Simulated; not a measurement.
# SnMn3N, HSE06: a self-consistent calculation at fixed positions

Program: an electronic-structure code (development build), plane waves with its own PAW datasets. The cell is strained, with displaced atoms. It was generated, and needn't be a real material.

## Input

Lengths are in Å, energies in eV and positions fractional. Keys for the starting density, mixing and convergence are left out.

```yaml
crystal:
  lattice:
    - [4.023909, 0.150336, 0.041099]
    - [0.150336, 4.231693, -0.139889]
    - [0.041099, -0.139889, 4.120764]
  atoms:
    - { symbol: Sn, position: [0.003367, 0.01709, 0.012172], spin: 0.0 }
    - { symbol: Mn, position: [0.012696, 0.512843, 0.494554], spin: 4.5 }
    - { symbol: Mn, position: [0.495515, 0.988076, 0.505157], spin: 4.5 }
    - { symbol: Mn, position: [0.484126, 0.508464, 0.006985], spin: 4.5 }
    - { symbol: "N", position: [0.495355, 0.491743, 0.485914], spin: 0.0 }
kpoints:
  mp_grid: { grid: [5, 4, 5], shift: [0, 0, 0] }
magnetization:
  spin_polarized: true
scf:
  occupations: { method: gaussian, width: 0.0398 }
hamiltonian:
  pseudopotentials: { kind: paw }
  xc: hse06
basis:
  ecutwfc: 420
```

## Result

- Free energy: -18107.1663 eV per cell, -3621.4333 eV per atom (its zero depends on the PAW datasets)
- Energy extrapolated to zero smearing: -18107.1660 eV per cell
- Valence electrons: 64
- k-points at the start of the run: 51
- Spin: collinear
- Total spin moment of the cell: about 4.2 μB

Electrons near each atom are the smooth valence density's integral over a sphere (radii in Å: Sn 1.40, Mn 1.40, N 1.02). The spheres may overlap, only waves up to 11 Å⁻¹ are summed, and the values aren't ionic charges. The spin moments are the program's own, from other spheres that don't overlap.

| Atom | Electrons | Spin moment, μB |
|---|---|---|
| Sn 1 | 12.52 | -0.07 |
| Mn 2 | 14.61 | -3.47 |
| Mn 3 | 14.38 | 3.74 |
| Mn 4 | 14.50 | 3.59 |
| N 5 | 5.06 | -0.02 |

Long-wave Fourier components of the smooth valence density, as its integral over the cell times exp(-iG·r), in electrons:

| h k l | d, Å | Re | Im |
|---|---|---|---|
| 0 1 0 | 4.216 | -5.97 | 1.22 |
| 0 0 1 | 4.113 | -5.94 | -1.71 |
| 1 0 0 | 4.015 | -5.81 | -2.83 |
| 0 1 -1 | 3.050 | 1.31 | -2.63 |
| 1 1 0 | 3.021 | 1.40 | 0.32 |
| 1 0 1 | 2.908 | 1.10 | -0.52 |
| 0 1 1 | 2.849 | 0.92 | -0.88 |
| 1 0 -1 | 2.840 | 1.19 | 0.55 |
| 1 -1 0 | 2.806 | 0.87 | 2.57 |
| 1 1 -1 | 2.471 | 30.8 | -0.04 |
| 1 1 1 | 2.400 | 30.1 | -2.26 |
| 1 -1 1 | 2.388 | 30.1 | 0.45 |
| 1 -1 -1 | 2.254 | 28.5 | 2.52 |
| 0 2 0 | 2.108 | 31.3 | -1.86 |

This state isn't known to be the ground state.
